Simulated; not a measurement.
# YRh3B, r2SCAN: a self-consistent calculation at fixed positions

Program: an electronic-structure code (development build), plane waves with its own PAW datasets. The cell is strained, with displaced atoms. It was generated, and needn't be a real material.

## Input

Lengths are in Å, energies in eV and positions fractional. Keys for the starting density, mixing and convergence are left out.

```yaml
crystal:
  lattice:
    - [4.418575, 0.037481, -0.003505]
    - [0.037481, 4.216621, -0.000883]
    - [-0.003505, -0.000883, 4.194932]
  atoms:
    - { symbol: "Y", position: [0.991965, 0.99749, 0.963281] }
    - { symbol: Rh, position: [0.98917, 0.4635, 0.493143] }
    - { symbol: Rh, position: [0.547915, 0.00642, 0.433512] }
    - { symbol: Rh, position: [0.5167, 0.46392, 0.996301] }
    - { symbol: B, position: [0.458608, 0.45778, 0.541219] }
kpoints:
  mp_grid: { grid: [4, 4, 4], shift: [0.5, 0.5, 0.5] }
magnetization:
  spin_polarized: false
scf:
  occupations: { method: methfessel_paxton, width: 0.1213 }
  lower_state_search: "off"
hamiltonian:
  pseudopotentials: { kind: paw }
  xc: r2scan
basis:
  ecutwfc: 500
```

## Result

- Free energy: -23265.2853 eV per cell, -4653.0571 eV per atom (its zero depends on the PAW datasets)
- Energy extrapolated to zero smearing: -23265.2835 eV per cell
- Valence electrons: 65
- k-points at the start of the run: 32
- Spin: not polarised

Electrons near each atom are the smooth valence density's integral over a sphere (radii in Å: Y 1.40, Rh 1.40, B 1.15). The spheres may overlap, only waves up to 11 Å⁻¹ are summed, and the values aren't ionic charges.

| Atom | Electrons |
|---|---|
| Y 1 | 8.92 |
| Rh 2 | 16.38 |
| Rh 3 | 16.46 |
| Rh 4 | 16.50 |
| B 5 | 3.32 |

Long-wave Fourier components of the smooth valence density, as its integral over the cell times exp(-iG·r), in electrons:

| h k l | d, Å | Re | Im |
|---|---|---|---|
| 1 0 0 | 4.418 | -7.49 | 6.25 |
| 0 1 0 | 4.216 | -7.35 | -7.03 |
| 0 0 1 | 4.195 | -7.07 | -3.48 |
| 1 1 0 | 3.077 | -3.40 | 2.92 |
| 1 0 -1 | 3.045 | -7.09 | -6.22 |
| 1 0 1 | 3.040 | -4.41 | 2.42 |
| 1 -1 0 | 3.024 | -4.31 | 1.22 |
| 0 1 -1 | 2.974 | -3.38 | 4.19 |
| 0 1 1 | 2.973 | -3.67 | -2.47 |
| 1 1 -1 | 2.483 | 27.3 | -4.41 |
| 1 1 1 | 2.479 | 29.0 | 5.85 |
| 1 -1 -1 | 2.454 | 26.7 | -11.4 |
| 1 -1 1 | 2.452 | 28.7 | -0.99 |
| 2 0 0 | 2.209 | 25.4 | -4.18 |

This state isn't known to be the ground state.
